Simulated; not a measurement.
# Ba3PrO, r2SCAN: a self-consistent calculation at fixed positions

Program: an electronic-structure code (development build), plane waves with its own PAW datasets. The cell is a known structure type with other elements put in, at an estimated volume. It was generated, and needn't be a real material.

## Input

Lengths are in Å, energies in eV and positions fractional. Keys for the starting density, mixing and convergence are left out.

```yaml
crystal:
  lattice:
    - [5.57656873, 0.0, 0.0]
    - [0.0, 5.57656873, 0.0]
    - [0.0, 0.0, 5.57656873]
  atoms:
    - { symbol: Ba, position: [0.5, 0.0, 0.0] }
    - { symbol: Ba, position: [0.0, 0.5, 0.0] }
    - { symbol: Ba, position: [0.0, 0.0, 0.5] }
    - { symbol: Pr, position: [0.5, 0.5, 0.5] }
    - { symbol: O, position: [0.0, 0.0, 0.0] }
kpoints:
  mp_grid: { grid: [3, 3, 3], shift: [0.0, 0.0, 0.0] }
magnetization:
  spin_polarized: false
scf:
  occupations: { method: fermi_dirac, width: 0.0186 }
  lower_state_search: standard
hamiltonian:
  pseudopotentials: { kind: paw }
  xc: r2scan
basis:
  ecutwfc: 500
```

## Result

- Free energy: -25410.3113 eV per cell, -5082.0623 eV per atom (its zero depends on the PAW datasets)
- Energy extrapolated to zero smearing: -25410.3029 eV per cell
- Valence electrons: 49
- k-points at the start of the run: 4
- Spin: not polarised

Electrons near each atom are the smooth valence density's integral over a sphere (radii in Å: Ba 1.40, Pr 1.40, O 0.95). The spheres may overlap, only waves up to 11 Å⁻¹ are summed, and the values aren't ionic charges.

| Atom | Electrons |
|---|---|
| Ba 1 | 7.40 |
| Ba 2 | 7.40 |
| Ba 3 | 7.40 |
| Pr 4 | 10.42 |
| O 5 | 5.60 |

Long-wave Fourier components of the smooth valence density, as its integral over the cell times exp(-iG·r), in electrons:

| h k l | d, Å | Re | Im |
|---|---|---|---|
| 0 0 1 | 5.577 | 2.82 | 0.00 |
| 0 1 0 | 5.577 | 2.82 | 0.00 |
| 1 0 0 | 5.577 | 2.82 | 0.00 |
| 0 1 1 | 3.943 | 7.73 | 0.00 |
| 0 1 -1 | 3.943 | 7.73 | 0.00 |
| 1 0 1 | 3.943 | 7.73 | 0.00 |
| 1 0 -1 | 3.943 | 7.73 | 0.00 |
| 1 1 0 | 3.943 | 7.73 | 0.00 |
| 1 -1 0 | 3.943 | 7.73 | 0.00 |
| 1 1 1 | 3.220 | -12.6 | 0.00 |
| 1 1 -1 | 3.220 | -12.6 | 0.00 |
| 1 -1 1 | 3.220 | -12.6 | 0.00 |
| 1 -1 -1 | 3.220 | -12.6 | 0.00 |
| 0 0 2 | 2.788 | 18.6 | 0.00 |

This state isn't known to be the ground state.
